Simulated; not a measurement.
# TeAg2Na3Se6, a composed functional: a self-consistent calculation at fixed positions

Program: an electronic-structure code (development build), plane waves with its own PAW datasets. The cell is a known structure type with other elements put in, at an estimated volume. It was generated, and needn't be a real material.

## Input

Lengths are in Å, energies in eV and positions fractional. Keys for the starting density, mixing and convergence are left out.

```yaml
crystal:
  lattice:
    - [2.975017, 5.152879, 0.0]
    - [-2.975017, 5.152879, 0.0]
    - [0.0, 0.0, 8.626994]
  atoms:
    - { symbol: Te, position: [0.0, 0.0, 0.0] }
    - { symbol: Ag, position: [0.3333, 0.3334, 0.0] }
    - { symbol: Ag, position: [0.6667, 0.6666, 0.0] }
    - { symbol: Na, position: [0.3409, 0.6591, 0.5] }
    - { symbol: Na, position: [0.6591, 0.0, 0.5] }
    - { symbol: Na, position: [0.0, 0.3409, 0.5] }
    - { symbol: Se, position: [0.6667, 0.6666, 0.3153] }
    - { symbol: Se, position: [0.6666, 0.6667, 0.6847] }
    - { symbol: Se, position: [0.3333, 0.3334, 0.3153] }
    - { symbol: Se, position: [0.3333, 0.3333, 0.6847] }
    - { symbol: Se, position: [0.0, 0.0, 0.3254] }
    - { symbol: Se, position: [0.0, 0.0, 0.6746] }
kpoints:
  mp_grid: { grid: [4, 4, 2], shift: [0.0, 0.0, 0.0] }
magnetization:
  spin_polarized: false
scf:
  occupations: { method: fermi_dirac }
  lower_state_search: "off"
hamiltonian:
  pseudopotentials: { kind: paw }
  xc: { exchange: { b88: 0.18, slater: 0.82 }, correlation: lyp }
basis:
  ecutwfc: 420
```

## Result

- Free energy: -58281.5516 eV per cell, -4856.7960 eV per atom (its zero depends on the PAW datasets)
- Energy extrapolated to zero smearing: -58281.3814 eV per cell
- Valence electrons: 177
- k-points at the start of the run: 14
- Spin: not polarised

Electrons near each atom are the smooth valence density's integral over a sphere (radii in Å: Te 1.40, Ag 1.40, Na 1.40, Se 1.40). The spheres may overlap, only waves up to 11 Å⁻¹ are summed, and the values aren't ionic charges.

| Atom | Electrons |
|---|---|
| Te 1 | 13.88 |
| Ag 2 | 17.85 |
| Ag 3 | 17.85 |
| Na 4 | 9.01 |
| Na 5 | 9.01 |
| Na 6 | 9.01 |
| Se 7 | 14.84 |
| Se 8 | 14.84 |
| Se 9 | 14.84 |
| Se 10 | 14.84 |
| Se 11 | 14.84 |
| Se 12 | 14.84 |

Long-wave Fourier components of the smooth valence density, as its integral over the cell times exp(-iG·r), in electrons:

| h k l | d, Å | Re | Im |
|---|---|---|---|
| 0 0 1 | 8.627 | -12.9 | 0.00 |
| 0 1 0 | 5.153 | -4.14 | 0.00 |
| 1 0 0 | 5.153 | -4.11 | 0.00 |
| 1 1 0 | 5.153 | -4.11 | 0.00 |
| 0 1 1 | 4.424 | -4.29 | 0.01 |
| 0 1 -1 | 4.424 | -4.29 | -0.01 |
| 1 0 1 | 4.424 | -4.27 | 0.00 |
| 1 0 -1 | 4.424 | -4.28 | 0.01 |
| 1 1 1 | 4.424 | -4.27 | 0.00 |
| 1 1 -1 | 4.424 | -4.28 | 0.01 |
| 0 0 2 | 4.314 | 14.4 | 0.00 |
| 0 1 2 | 3.308 | -1.64 | -0.01 |
| 0 1 -2 | 3.308 | -1.64 | 0.01 |
| 1 0 2 | 3.308 | -1.63 | 0.01 |

This state isn't known to be the ground state.
